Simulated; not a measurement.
# CoGa5U, PBE: a self-consistent calculation at fixed positions

Program: an electronic-structure code (development build), plane waves with its own PAW datasets. The cell matches entry 1524451 of the Crystallography Open Database, at 1.000 times its volume per atom.

## Input

Lengths are in Å, energies in eV and positions fractional. Keys for the starting density, mixing and convergence are left out.

```yaml
crystal:
  lattice:
    - [4.235161, 0.0, 0.0]
    - [0.0, 4.235161, 0.0]
    - [0.0, 0.0, 6.726944]
  atoms:
    - { symbol: Co, position: [0.0, 0.0, 0.5] }
    - { symbol: Ga, position: [0.5, 0.5, 0.0] }
    - { symbol: U, position: [0.0, 0.0, 0.0] }
    - { symbol: Ga, position: [0.0, 0.5, 0.3082] }
    - { symbol: Ga, position: [0.5, 0.0, 0.3082] }
    - { symbol: Ga, position: [0.0, 0.5, 0.6918] }
    - { symbol: Ga, position: [0.5, 0.0, 0.6918] }
kpoints:
  mp_grid: { grid: [4, 4, 3], shift: [0.5, 0.5, 0.5] }
magnetization:
  spin_polarized: false
scf:
  occupations: { method: fermi_dirac }
  lower_state_search: "off"
hamiltonian:
  pseudopotentials: { kind: paw }
  xc: pbe
basis:
  ecutwfc: 420
```

## Result

- Free energy: -38134.0644 eV per cell, -5447.7235 eV per atom (its zero depends on the PAW datasets)
- Energy extrapolated to zero smearing: -38133.9506 eV per cell
- Valence electrons: 96
- k-points at the start of the run: 6
- Spin: not polarised

Electrons near each atom are the smooth valence density's integral over a sphere (radii in Å: Co 1.39, Ga 1.40, U 1.40). The spheres may overlap, only waves up to 11 Å⁻¹ are summed, and the values aren't ionic charges.

| Atom | Electrons |
|---|---|
| Co 1 | 17.06 |
| Ga 2 | 12.06 |
| U 3 | 10.90 |
| Ga 4 | 12.19 |
| Ga 5 | 12.19 |
| Ga 6 | 12.19 |
| Ga 7 | 12.19 |

Long-wave Fourier components of the smooth valence density, as the integral over the cell of the density times exp(-iG·r), in electrons:

| h k l | d, Å | Re | Im |
|---|---|---|---|
| 0 0 1 | 6.727 | -9.59 | 0.00 |
| 0 1 0 | 4.235 | 12.5 | 0.00 |
| 1 0 0 | 4.235 | 12.5 | 0.00 |
| 0 1 1 | 3.584 | -16.7 | 0.00 |
| 0 1 -1 | 3.584 | -16.7 | 0.00 |
| 1 0 1 | 3.584 | -16.7 | 0.00 |
| 1 0 -1 | 3.584 | -16.7 | 0.00 |
| 0 0 2 | 3.364 | 0.87 | 0.00 |
| 1 1 0 | 2.995 | -9.33 | 0.00 |
| 1 -1 0 | 2.995 | -9.33 | 0.00 |
| 1 1 1 | 2.736 | 13.4 | 0.00 |
| 1 1 -1 | 2.736 | 13.4 | 0.00 |
| 1 -1 1 | 2.736 | 13.4 | 0.00 |
| 1 -1 -1 | 2.736 | 13.4 | 0.00 |

This state isn't known to be the ground state. Spin polarisation was switched off, and a magnetic state may lie much lower.
